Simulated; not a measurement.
# Cd6Y2, r2SCAN: a self-consistent calculation at fixed positions

Program: an electronic-structure code (development build), plane waves with its own PAW datasets. The cell is a slab in vacuum. It was generated, and needn't be a real material.

## Input

Lengths are in Å, energies in eV and positions fractional. Keys for the starting density, mixing and convergence are left out.

```yaml
crystal:
  lattice:
    - [4.659789, 0.0, 0.0]
    - [-0.037368, -6.230791, 0.0]
    - [0.0, 0.0, 21.47044727]
  atoms:
    - { symbol: Cd, position: [0.703928, 0.271144, 0.42802892] }
    - { symbol: Cd, position: [0.1798, 0.152652, 0.5967702] }
    - { symbol: Cd, position: [0.723657, 0.684651, 0.39589301] }
    - { symbol: Cd, position: [0.242423, 0.633955, 0.60410699] }
    - { symbol: Cd, position: [0.249134, 0.954372, 0.44338811] }
    - { symbol: Cd, position: [0.78313, 0.414471, 0.55127949] }
    - { symbol: "Y", position: [0.871716, 0.910426, 0.53118722] }
    - { symbol: "Y", position: [0.297792, 0.523839, 0.48304516] }
kpoints:
  mp_grid: { grid: [4, 3, 1], shift: [0.5, 0.0, 0.0] }
magnetization:
  spin_polarized: false
scf:
  occupations: { method: fermi_dirac }
  lower_state_search: "off"
hamiltonian:
  pseudopotentials: { kind: paw }
  xc: r2scan
efield:
  axis: 3
  dipole_correction: true
basis:
  ecutwfc: 500
```

## Result

- Free energy: -57324.4877 eV per cell, -7165.5610 eV per atom (its zero depends on the PAW datasets)
- Energy extrapolated to zero smearing: -57324.4125 eV per cell
- Valence electrons: 142
- k-points at the start of the run: 6
- Spin: not polarised

Electrons near each atom are the smooth valence density's integral over a sphere (radii in Å: Cd 1.40, Y 1.40). The spheres may overlap, only waves up to 11 Å⁻¹ are summed, and the values aren't ionic charges.

| Atom | Electrons |
|---|---|
| Cd 1 | 18.88 |
| Cd 2 | 18.89 |
| Cd 3 | 18.77 |
| Cd 4 | 18.85 |
| Cd 5 | 18.94 |
| Cd 6 | 19.04 |
| Y 7 | 9.07 |
| Y 8 | 9.10 |

Long-wave Fourier components of the smooth valence density, as the integral over the cell of the density times exp(-iG·r), in electrons:

| h k l | d, Å | Re | Im |
|---|---|---|---|
| 0 0 1 | 21.470 | -124 | 2.98 |
| 0 0 2 | 10.735 | 78.1 | -3.66 |
| 0 0 3 | 7.157 | -21.4 | 1.13 |
| 0 1 0 | 6.231 | -10.7 | -0.75 |
| 0 1 1 | 5.984 | 15.0 | -1.97 |
| 0 1 -1 | 5.984 | 2.34 | 6.80 |
| 0 1 2 | 5.389 | -13.5 | 2.61 |
| 0 1 -2 | 5.389 | 6.10 | -14.8 |
| 0 0 4 | 5.368 | -26.3 | 3.58 |
| 0 1 3 | 4.699 | 7.38 | -3.96 |
| 0 1 -3 | 4.699 | -10.6 | 21.2 |
| 1 0 0 | 4.660 | 6.99 | -1.49 |
| 1 0 1 | 4.554 | 16.4 | 10.8 |
| 1 0 -1 | 4.554 | -28.9 | -10.4 |

This state isn't known to be the ground state.
